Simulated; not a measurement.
# PbTiO3, PBE: a self-consistent calculation at fixed positions

Program: an electronic-structure code (development build), plane waves with its own PAW datasets. The cell matches entry 2107528 of the Crystallography Open Database, at 1.000 times its volume per atom.

## Input

Lengths are in Å, energies in eV and positions fractional. Keys for the starting density, mixing and convergence are left out.

```yaml
crystal:
  lattice:
    - [3.94962122, 0.0, 0.0]
    - [0.0, 3.94962122, 0.0]
    - [0.0, 0.0, 4.01540992]
  atoms:
    - { symbol: Pb, position: [0.0, 0.0, 0.0] }
    - { symbol: Ti, position: [0.5, 0.5, 0.523] }
    - { symbol: O, position: [0.5, 0.5, 0.061] }
    - { symbol: O, position: [0.5, 0.0, 0.563] }
    - { symbol: O, position: [0.0, 0.5, 0.563] }
kpoints:
  mp_grid: { grid: [5, 5, 5], shift: [0.5, 0.5, 0.0] }
magnetization:
  spin_polarized: false
scf:
  occupations: { method: fermi_dirac }
  lower_state_search: "off"
hamiltonian:
  pseudopotentials: { kind: paw }
  xc: pbe
basis:
  ecutwfc: 420
```

## Result

- Free energy: -16112.3945 eV per cell, -3222.4789 eV per atom (its zero depends on the PAW datasets)
- Energy extrapolated to zero smearing: -16112.3945 eV per cell
- Valence electrons: 44
- k-points at the start of the run: 18
- Spin: not polarised

Electrons near each atom are the smooth valence density's integral over a sphere (radii in Å: Pb 1.40, Ti 1.40, O 0.95). The spheres may overlap, only waves up to 11 Å⁻¹ are summed, and the values aren't ionic charges.

| Atom | Electrons |
|---|---|
| Pb 1 | 11.79 |
| Ti 2 | 11.87 |
| O 3 | 5.68 |
| O 4 | 5.69 |
| O 5 | 5.69 |

Long-wave Fourier components of the smooth valence density, as its integral over the cell times exp(-iG·r), in electrons:

| h k l | d, Å | Re | Im |
|---|---|---|---|
| 0 0 1 | 4.015 | -3.86 | 3.25 |
| 0 1 0 | 3.950 | -4.36 | 0.00 |
| 1 0 0 | 3.950 | -4.36 | 0.00 |
| 0 1 1 | 2.816 | 9.70 | 0.64 |
| 0 1 -1 | 2.816 | 9.70 | -0.64 |
| 1 0 1 | 2.816 | 9.70 | 0.64 |
| 1 0 -1 | 2.816 | 9.70 | -0.64 |
| 1 1 0 | 2.793 | 9.36 | 0.00 |
| 1 -1 0 | 2.793 | 9.36 | 0.00 |
| 1 1 1 | 2.293 | 9.77 | -3.34 |
| 1 1 -1 | 2.293 | 9.77 | 3.34 |
| 1 -1 1 | 2.293 | 9.77 | -3.34 |
| 1 -1 -1 | 2.293 | 9.77 | 3.34 |
| 0 0 2 | 2.008 | 15.4 | -7.86 |

This state isn't known to be the ground state.
